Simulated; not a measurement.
# Se4Cu4Ho3, PBE: a self-consistent calculation at fixed positions

Program: an electronic-structure code (development build), plane waves with its own PAW datasets. The cell is a known structure type with other elements put in, then strained and with its atoms displaced. It was generated, and needn't be a real material.

## Input

Lengths are in Å, energies in eV and positions fractional. Keys for the starting density, mixing and convergence are left out.

```yaml
crystal:
  lattice:
    - [0.088731, 0.001909, 4.187777]
    - [0.04911, -7.133307, -0.003033]
    - [7.341045, 3.514354, -1.945005]
  atoms:
    - { symbol: Se, position: [0.515533, 0.802234, 0.015675] }
    - { symbol: Se, position: [0.536669, 0.214017, 0.018783] }
    - { symbol: Cu, position: [0.325902, 0.133921, 0.659614] }
    - { symbol: Cu, position: [0.666818, 0.842131, 0.328826] }
    - { symbol: Cu, position: [0.352195, 0.523768, 0.6714] }
    - { symbol: Cu, position: [0.674607, 0.471483, 0.337694] }
    - { symbol: Ho, position: [0.127242, 0.109895, 0.263849] }
    - { symbol: Ho, position: [0.842415, 0.869001, 0.728175] }
    - { symbol: Ho, position: [0.995827, 0.487551, 0.981485] }
    - { symbol: Se, position: [0.194912, 0.720817, 0.425935] }
    - { symbol: Se, position: [0.778369, 0.282044, 0.589241] }
kpoints:
  mp_grid: { grid: [5, 3, 3], shift: [0.0, 0.5, 0.5] }
magnetization:
  spin_polarized: false
scf:
  occupations: { method: fermi_dirac }
  lower_state_search: "off"
hamiltonian:
  pseudopotentials: { kind: paw }
  xc: pbe
basis:
  ecutwfc: 420
```

## Result

- Free energy: -82335.8004 eV per cell, -7485.0728 eV per atom (its zero depends on the PAW datasets)
- Energy extrapolated to zero smearing: -82334.7605 eV per cell
- Valence electrons: 203
- k-points at the start of the run: 23
- Spin: not polarised

Electrons near each atom are the smooth valence density's integral over a sphere (radii in Å: Se 1.40, Cu 1.40, Ho 1.40). The spheres may overlap, only waves up to 11 Å⁻¹ are summed, and the values aren't ionic charges.

| Atom | Electrons |
|---|---|
| Se 1 | 15.16 |
| Se 2 | 15.14 |
| Cu 3 | 18.51 |
| Cu 4 | 18.59 |
| Cu 5 | 18.43 |
| Cu 6 | 18.47 |
| Ho 7 | 18.95 |
| Ho 8 | 18.97 |
| Ho 9 | 18.94 |
| Se 10 | 15.09 |
| Se 11 | 15.11 |

Long-wave Fourier components of the smooth valence density, as its integral over the cell times exp(-iG·r), in electrons:

| h k l | d, Å | Re | Im |
|---|---|---|---|
| 0 0 1 | 7.405 | -17.8 | 0.00 |
| 0 1 0 | 6.461 | -2.66 | 1.08 |
| 0 1 -1 | 6.392 | -9.94 | 1.36 |
| 0 1 1 | 4.086 | 6.35 | -6.24 |
| 1 0 0 | 4.071 | -15.3 | 8.21 |
| 0 1 -2 | 4.033 | 6.87 | 5.76 |
| 1 0 -1 | 3.985 | -12.7 | 3.47 |
| 0 0 2 | 3.702 | -9.57 | -4.68 |
| 1 -1 0 | 3.612 | 7.43 | -1.51 |
| 1 1 -1 | 3.608 | 7.24 | 2.23 |
| 0 2 -1 | 3.566 | 2.89 | 0.54 |
| 1 1 0 | 3.299 | -10.5 | -3.65 |
| 1 -1 1 | 3.283 | -22.3 | 4.83 |
| 1 0 1 | 3.259 | 12.1 | 3.10 |

This state isn't known to be the ground state.
